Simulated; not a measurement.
# Ag3Lu, a composed functional: a self-consistent calculation at fixed positions

Program: an electronic-structure code (development build), plane waves with its own PAW datasets. The cell is a crystal's, with a point defect. It was generated, and needn't be a real material.

## Input

Lengths are in Å, energies in eV and positions fractional. Keys for the starting density, mixing and convergence are left out.

```yaml
crystal:
  lattice:
    - [-0.015644, 0.107363, 4.242442]
    - [3.410706, -3.395681, 2.02257]
    - [3.285823, 3.255154, -2.047663]
  atoms:
    - { symbol: Ag, position: [0.381839, 0.750316, 0.466441] }
    - { symbol: Ag, position: [0.190119, 0.349542, 0.764964] }
    - { symbol: Ag, position: [0.81989, 0.588415, 0.207317] }
    - { symbol: Lu, position: [0.009493, 0.014996, 0.938227] }
kpoints:
  mp_grid: { grid: [3, 2, 3], shift: [0, 0, 0] }
magnetization:
  spin_polarized: false
scf:
  occupations: { method: fermi_dirac }
hamiltonian:
  pseudopotentials: { kind: paw }
  xc:
    exchange: pbe
    correlation: pbe
    exx: { coeff: 0.343, omega: 0.283 }
basis:
  ecutwfc: 420
```

## Result

The hybrid ran on the mesh above. Its free energy and density were then corrected to a 5×4×4 mesh, by adding the change that a PBE run showed between the two meshes.

- Free energy: -37516.1252 eV per cell, -9379.0313 eV per atom (its zero depends on the PAW datasets)
- Valence electrons: 82
- k-points at the start of the run: 10
- Spin: not polarised

Electrons near each atom are the smooth valence density's integral over a sphere (radii in Å: Ag 1.40, Lu 1.40). The spheres may overlap, only waves up to 11 Å⁻¹ are summed, and the values aren't ionic charges.

| Atom | Electrons |
|---|---|
| Ag 1 | 18.18 |
| Ag 2 | 18.13 |
| Ag 3 | 18.17 |
| Lu 4 | 22.73 |

Long-wave Fourier components of the smooth valence density, as its integral over the cell times exp(-iG·r), in electrons:

| h k l | d, Å | Re | Im |
|---|---|---|---|
| 0 1 0 | 4.853 | -2.14 | 9.54 |
| 0 0 1 | 4.656 | 9.33 | 4.97 |
| 1 0 0 | 3.674 | 19.6 | -11.2 |
| 1 0 -1 | 3.590 | 5.70 | 1.82 |
| 1 1 0 | 3.571 | 2.41 | -17.5 |
| 1 1 -1 | 3.510 | 15.1 | 3.06 |
| 0 1 -1 | 3.374 | -8.74 | -24.2 |
| 0 1 1 | 3.346 | 34.2 | -3.93 |
| 1 -1 0 | 2.542 | 15.2 | 6.85 |
| 1 -1 -1 | 2.509 | 40.3 | -21.2 |
| 1 0 1 | 2.478 | 41.5 | 14.8 |
| 1 2 0 | 2.442 | 41.1 | 10.5 |
| 1 1 1 | 2.440 | -5.39 | 6.59 |
| 1 2 -1 | 2.428 | 12.9 | -11.2 |

This state isn't known to be the ground state.
